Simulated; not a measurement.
# F8Sc2Li2, PBE: a self-consistent calculation at fixed positions

Program: an electronic-structure code (development build), plane waves with its own PAW datasets. The cell matches entry 1535796 of the Crystallography Open Database, at 1.041 times its volume per atom.

## Input

Lengths are in Å, energies in eV and positions fractional. Keys for the starting density, mixing and convergence are left out.

```yaml
crystal:
  lattice:
    - [0.0, 5.047159, 0.0]
    - [5.047159, 0.0, 0.0]
    - [2.523579, 2.523579, -5.104819]
  atoms:
    - { symbol: F, position: [0.119, 0.3324, 0.914] }
    - { symbol: F, position: [0.8324, 0.967, 0.414] }
    - { symbol: F, position: [0.467, 0.7536, 0.914] }
    - { symbol: F, position: [0.2536, 0.619, 0.414] }
    - { symbol: F, position: [0.881, 0.6676, 0.086] }
    - { symbol: F, position: [0.1676, 0.033, 0.586] }
    - { symbol: F, position: [0.533, 0.2464, 0.086] }
    - { symbol: F, position: [0.7464, 0.381, 0.586] }
    - { symbol: Sc, position: [0.875, 0.625, 0.75] }
    - { symbol: Sc, position: [0.125, 0.375, 0.25] }
    - { symbol: Li, position: [0.375, 0.125, 0.75] }
    - { symbol: Li, position: [0.625, 0.875, 0.25] }
kpoints:
  mp_grid: { grid: [4, 4, 4], shift: [0.0, 0.0, 0.5] }
magnetization:
  spin_polarized: false
scf:
  occupations: { method: fermi_dirac }
  lower_state_search: "off"
hamiltonian:
  pseudopotentials: { kind: paw }
  xc: pbe
basis:
  ecutwfc: 420
```

## Result

- Free energy: -11168.8569 eV per cell, -930.7381 eV per atom (its zero depends on the PAW datasets)
- Energy extrapolated to zero smearing: -11168.8569 eV per cell
- Valence electrons: 84
- k-points at the start of the run: 12
- Spin: not polarised

Electrons near each atom are the smooth valence density's integral over a sphere (radii in Å: F 0.96, Sc 1.40, Li 1.40). The spheres may overlap, only waves up to 11 Å⁻¹ are summed, and the values aren't ionic charges.

| Atom | Electrons |
|---|---|
| F 1 | 6.74 |
| F 2 | 6.74 |
| F 3 | 6.74 |
| F 4 | 6.74 |
| F 5 | 6.74 |
| F 6 | 6.74 |
| F 7 | 6.74 |
| F 8 | 6.74 |
| Sc 9 | 9.69 |
| Sc 10 | 9.69 |
| Li 11 | 3.75 |
| Li 12 | 3.75 |

Long-wave Fourier components of the smooth valence density, as its integral over the cell times exp(-iG·r), in electrons:

| h k l | d, Å | Re | Im |
|---|---|---|---|
| 0 1 0 | 4.524 | -11.1 | 0.00 |
| 0 1 1 | 4.524 | -11.1 | 0.00 |
| 1 0 0 | 4.524 | 11.1 | 0.00 |
| 1 0 1 | 4.524 | -11.1 | 0.00 |
| 1 1 0 | 2.925 | -13.3 | 0.00 |
| 1 1 2 | 2.925 | 13.3 | 0.00 |
| 1 -1 1 | 2.925 | 13.3 | 0.00 |
| 1 -1 -1 | 2.925 | -13.3 | 0.00 |
| 0 1 2 | 2.822 | -4.96 | 0.00 |
| 0 1 -1 | 2.822 | -4.96 | 0.00 |
| 1 0 2 | 2.822 | 4.96 | 0.00 |
| 1 0 -1 | 2.822 | -4.96 | 0.00 |
| 0 0 2 | 2.552 | 4.57 | 0.00 |
| 0 2 1 | 2.524 | -14.8 | 0.00 |

This state isn't known to be the ground state.
